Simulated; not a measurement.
# OsCaBa2O6, PBE +U with spin-orbit coupling: a self-consistent calculation at fixed positions

Program: an electronic-structure code (development build), plane waves with its own PAW datasets. The cell is a known structure type with other elements put in, at an estimated volume. It was generated, and needn't be a real material.

## Input

Lengths are in Å, energies in eV and positions fractional. Keys for the starting density, mixing and convergence are left out.

```yaml
crystal:
  lattice:
    - [0.0, 4.17899005, 4.17899005]
    - [4.17899005, 0.0, 4.17899005]
    - [4.17899005, 4.17899005, 0.0]
  atoms:
    - { symbol: Os, position: [0.0, 0.0, 0.0] }
    - { symbol: Ca, position: [0.5, 0.5, 0.5] }
    - { symbol: Ba, position: [0.25, 0.25, 0.25] }
    - { symbol: Ba, position: [0.75, 0.75, 0.75] }
    - { symbol: O, position: [0.772793184, 0.227206816, 0.227206816] }
    - { symbol: O, position: [0.227206816, 0.772793184, 0.772793184] }
    - { symbol: O, position: [0.227206816, 0.772793184, 0.227206816] }
    - { symbol: O, position: [0.772793184, 0.227206816, 0.772793184] }
    - { symbol: O, position: [0.227206816, 0.227206816, 0.772793184] }
    - { symbol: O, position: [0.772793184, 0.772793184, 0.227206816] }
kpoints:
  mp_grid: { grid: [4, 4, 4], shift: [0.0, 0.0, 0.0] }
magnetization:
  noncollinear: true
  spin_orbit: true
scf:
  occupations: { method: fermi_dirac, width: 0.0351 }
hamiltonian:
  pseudopotentials: { kind: paw_fr }
  xc: pbe
  hubbard:
    projectors: all-electron-ortho-atomic
    sites: [{ species: Os, l: d, u_eff: 3.8 }]
basis:
  ecutwfc: 420
```

## Result

- Free energy: -28547.8354 eV per cell, -2854.7835 eV per atom (its zero depends on the PAW datasets)
- Energy extrapolated to zero smearing: -28547.8352 eV per cell
- Valence electrons: 82
- k-points at the start of the run: 36 (the crystal's symmetry wasn't imposed)
- Spin: spinor wavefunctions, with every site's spin moment under 0.01 μB

Electrons near each atom are the smooth valence density's integral over a sphere (radii in Å: Os 1.40, Ca 1.40, Ba 1.40, O 0.95). The spheres may overlap, only waves up to 11 Å⁻¹ are summed, and the values aren't ionic charges.

| Atom | Electrons |
|---|---|
| Os 1 | 16.06 |
| Ca 2 | 8.80 |
| Ba 3 | 7.36 |
| Ba 4 | 7.36 |
| O 5 | 5.72 |
| O 6 | 5.72 |
| O 7 | 5.72 |
| O 8 | 5.72 |
| O 9 | 5.72 |
| O 10 | 5.72 |

Eigenvalues of the Hubbard occupation matrices (spin and orbital together):

- Os 1 5d: 0.43 0.43 0.45 0.45 0.46 0.46 0.55 0.55 0.95 0.95

Long-wave Fourier components of the smooth valence density, as its integral over the cell times exp(-iG·r), in electrons:

| h k l | d, Å | Re | Im |
|---|---|---|---|
| 0 0 1 | 4.825 | 9.31 | 0.00 |
| 0 1 0 | 4.825 | 9.31 | 0.00 |
| 1 0 0 | 4.825 | 9.31 | 0.00 |
| 1 1 1 | 4.825 | 9.30 | 0.00 |
| 0 1 1 | 4.179 | 18.5 | 0.00 |
| 1 0 1 | 4.179 | 18.5 | 0.00 |
| 1 1 0 | 4.179 | 18.5 | 0.00 |
| 1 2 1 | 2.955 | 12.6 | 0.00 |
| 2 1 1 | 2.955 | 12.6 | 0.00 |
| 0 1 -1 | 2.955 | 12.7 | 0.00 |
| 1 0 -1 | 2.955 | 12.7 | 0.00 |
| 1 1 2 | 2.955 | 12.6 | 0.00 |
| 1 -1 0 | 2.955 | 12.7 | 0.00 |
| 0 1 2 | 2.520 | 1.38 | 0.00 |

A later search on this cell and these settings reached a state 28 meV per atom lower, so the state above isn't the ground state.
